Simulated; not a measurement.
# LuCd, PBE: a self-consistent calculation at fixed positions

Program: an electronic-structure code (development build), plane waves with its own PAW datasets. The cell is a known structure type with other elements put in, then strained and with its atoms displaced. It was generated, and needn't be a real material.

## Input

Lengths are in Å, energies in eV and positions fractional. Keys for the starting density, mixing and convergence are left out.

```yaml
crystal:
  lattice:
    - [3.642009, 0.018226, 0.012538]
    - [0.018226, 3.623749, -0.051548]
    - [0.012538, -0.051548, 3.694657]
  atoms:
    - { symbol: Lu, position: [0.993043, 0.008339, 0.003598] }
    - { symbol: Cd, position: [0.463631, 0.49202, 0.523544] }
kpoints:
  mp_grid: { grid: [5, 5, 5], shift: [0.0, 0.0, 0.0] }
magnetization:
  spin_polarized: false
scf:
  occupations: { method: fermi_dirac }
  lower_state_search: "off"
hamiltonian:
  pseudopotentials: { kind: paw }
  xc: pbe
basis:
  ecutwfc: 420
```

## Result

- Free energy: -22987.4023 eV per cell, -11493.7012 eV per atom (its zero depends on the PAW datasets)
- Energy extrapolated to zero smearing: -22987.3708 eV per cell
- Valence electrons: 45
- k-points at the start of the run: 63
- Spin: not polarised

Electrons near each atom are the smooth valence density's integral over a sphere (radii in Å: Lu 1.40, Cd 1.40). The spheres may overlap, only waves up to 11 Å⁻¹ are summed, and the values aren't ionic charges.

| Atom | Electrons |
|---|---|
| Lu 1 | 22.79 |
| Cd 2 | 18.88 |

Long-wave Fourier components of the smooth valence density, as its integral over the cell times exp(-iG·r), in electrons:

| h k l | d, Å | Re | Im |
|---|---|---|---|
| 0 0 1 | 3.693 | 4.00 | 1.82 |
| 1 0 0 | 3.642 | 4.19 | -2.61 |
| 0 1 0 | 3.623 | 3.80 | -1.75 |
| 0 1 -1 | 2.623 | 27.6 | 1.92 |
| 1 0 1 | 2.602 | 27.6 | 1.30 |
| 1 0 -1 | 2.584 | 26.7 | 5.44 |
| 1 1 0 | 2.582 | 27.1 | 3.16 |
| 1 -1 0 | 2.555 | 27.0 | 3.59 |
| 0 1 1 | 2.550 | 27.2 | -2.31 |
| 1 1 -1 | 2.131 | 4.43 | -3.90 |
| 1 -1 1 | 2.126 | 3.51 | 0.68 |
| 1 1 1 | 2.101 | 3.60 | -1.68 |
| 1 -1 -1 | 2.077 | 3.93 | -1.52 |
| 0 0 2 | 1.847 | 19.5 | -2.94 |

This state isn't known to be the ground state.
